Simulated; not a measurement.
# Ag2Sc2O4C, PBE: a self-consistent calculation at fixed positions

Program: an electronic-structure code (development build), plane waves with its own PAW datasets. The cell is a crystal's, with a point defect. It was generated, and needn't be a real material.

## Input

Lengths are in Å, energies in eV and positions fractional. Keys for the starting density, mixing and convergence are left out.

```yaml
crystal:
  lattice:
    - [1.731875, 2.951862, -0.008912]
    - [-1.592443, 2.871361, 0.033983]
    - [-0.164341, 0.055456, 12.888012]
  atoms:
    - { symbol: Ag, position: [0.34115, 0.330744, 0.249693] }
    - { symbol: Ag, position: [0.67169, 0.664743, 0.748213] }
    - { symbol: Sc, position: [0.011508, 0.982375, 4.0e-06] }
    - { symbol: Sc, position: [0.994872, 0.996683, 0.498527] }
    - { symbol: O, position: [0.340609, 0.316986, 0.080961] }
    - { symbol: O, position: [0.658708, 0.673617, 0.580925] }
    - { symbol: O, position: [0.334625, 0.342935, 0.417018] }
    - { symbol: O, position: [0.664269, 0.669042, 0.9171] }
    - { symbol: C, position: [0.400822, 0.254954, 0.619093] }
kpoints:
  mp_grid: { grid: [6, 6, 2], shift: [0.5, 0.5, 0.0] }
magnetization:
  spin_polarized: false
scf:
  occupations: { method: fermi_dirac }
  lower_state_search: "off"
hamiltonian:
  pseudopotentials: { kind: paw }
  xc: pbe
basis:
  ecutwfc: 420
```

## Result

- Free energy: -21974.4409 eV per cell, -2441.6045 eV per atom (its zero depends on the PAW datasets)
- Energy extrapolated to zero smearing: -21974.4074 eV per cell
- Valence electrons: 88
- k-points at the start of the run: 36
- Spin: not polarised

Electrons near each atom are the smooth valence density's integral over a sphere (radii in Å: Ag 1.40, Sc 1.40, O 0.95, C 1.06). The spheres may overlap, only waves up to 11 Å⁻¹ are summed, and the values aren't ionic charges.

| Atom | Electrons |
|---|---|
| Ag 1 | 17.95 |
| Ag 2 | 18.04 |
| Sc 3 | 9.71 |
| Sc 4 | 9.89 |
| O 5 | 5.65 |
| O 6 | 5.68 |
| O 7 | 5.65 |
| O 8 | 5.65 |
| C 9 | 3.45 |

Long-wave Fourier components of the smooth valence density, as its integral over the cell times exp(-iG·r), in electrons:

| h k l | d, Å | Re | Im |
|---|---|---|---|
| 0 0 1 | 12.884 | -2.97 | 2.52 |
| 0 0 2 | 6.442 | -3.60 | -3.55 |
| 0 0 3 | 4.295 | 2.28 | 1.98 |
| 0 0 4 | 3.221 | 28.8 | 0.52 |
| 1 0 0 | 2.946 | -11.4 | -1.20 |
| 1 1 0 | 2.909 | -9.92 | 2.83 |
| 1 0 -1 | 2.883 | 28.7 | 0.72 |
| 1 0 1 | 2.860 | -26.2 | 0.00 |
| 1 1 1 | 2.843 | 27.6 | -2.93 |
| 1 1 -1 | 2.832 | -26.7 | -0.13 |
| 0 1 0 | 2.826 | -8.50 | -1.57 |
| 0 1 1 | 2.776 | -25.9 | 1.26 |
| 0 1 -1 | 2.745 | 26.7 | 1.95 |
| 1 0 -2 | 2.698 | 19.6 | -2.74 |

This state isn't known to be the ground state.
